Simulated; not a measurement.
# CaBrC2O6, r2SCAN: a self-consistent calculation at fixed positions

Program: an electronic-structure code (development build), plane waves with its own PAW datasets. The cell is a known structure type with other elements put in, at an estimated volume. It was generated, and needn't be a real material.

## Input

Lengths are in Å, energies in eV and positions fractional. Keys for the starting density, mixing and convergence are left out.

```yaml
crystal:
  lattice:
    - [2.554935, 4.425273, 0.0]
    - [-2.554935, 4.425273, 0.0]
    - [-2.554935, 1.475088, 5.670555]
  atoms:
    - { symbol: Ca, position: [0.0, 0.0, 0.0] }
    - { symbol: Br, position: [0.5, 0.0, 0.5] }
    - { symbol: C, position: [0.2429, 0.5142, 0.7287] }
    - { symbol: C, position: [0.7571, 0.4858, 0.2713] }
    - { symbol: O, position: [0.4924, 0.2294, 0.7317] }
    - { symbol: O, position: [0.2782, 0.7607, 0.7317] }
    - { symbol: O, position: [0.9611, 0.5465, 0.7317] }
    - { symbol: O, position: [0.5076, 0.7706, 0.2683] }
    - { symbol: O, position: [0.7218, 0.2393, 0.2683] }
    - { symbol: O, position: [0.0389, 0.4535, 0.2683] }
kpoints:
  mp_grid: { grid: [4, 5, 3], shift: [0.0, 0.0, 0.0] }
magnetization:
  spin_polarized: false
scf:
  occupations: { method: fermi_dirac }
  lower_state_search: "off"
hamiltonian:
  pseudopotentials: { kind: paw }
  xc: r2scan
basis:
  ecutwfc: 500
```

## Result

- Free energy: -8523.0945 eV per cell, -852.3094 eV per atom (its zero depends on the PAW datasets)
- Energy extrapolated to zero smearing: -8522.9946 eV per cell
- Valence electrons: 61
- k-points at the start of the run: 31
- Spin: not polarised

Electrons near each atom are the smooth valence density's integral over a sphere (radii in Å: Ca 1.40, Br 1.40, C 1.06, O 0.95). The spheres may overlap, only waves up to 11 Å⁻¹ are summed, and the values aren't ionic charges.

| Atom | Electrons |
|---|---|
| Ca 1 | 8.28 |
| Br 2 | 5.98 |
| C 3 | 5.09 |
| C 4 | 5.09 |
| O 5 | 5.82 |
| O 6 | 5.82 |
| O 7 | 5.82 |
| O 8 | 5.82 |
| O 9 | 5.82 |
| O 10 | 5.82 |

Long-wave Fourier components of the smooth valence density, as its integral over the cell times exp(-iG·r), in electrons:

| h k l | d, Å | Re | Im |
|---|---|---|---|
| 0 0 1 | 5.671 | -1.96 | 0.00 |
| 1 0 0 | 4.283 | 0.83 | 0.00 |
| 0 1 1 | 4.283 | 0.83 | 0.00 |
| 1 1 0 | 4.283 | 0.83 | 0.00 |
| 1 0 -1 | 3.926 | -2.18 | 0.00 |
| 0 1 0 | 3.926 | -2.19 | 0.00 |
| 1 1 1 | 3.926 | -2.18 | 0.00 |
| 0 1 2 | 3.066 | 19.7 | 0.00 |
| 1 0 1 | 3.066 | 19.7 | 0.00 |
| 1 1 -1 | 3.066 | 19.7 | 0.00 |
| 0 0 2 | 2.835 | -20.9 | 0.00 |
| 1 0 -2 | 2.697 | 6.68 | 0.00 |
| 0 1 -1 | 2.697 | 6.68 | 0.00 |
| 1 1 2 | 2.697 | 6.68 | 0.00 |

This state isn't known to be the ground state.
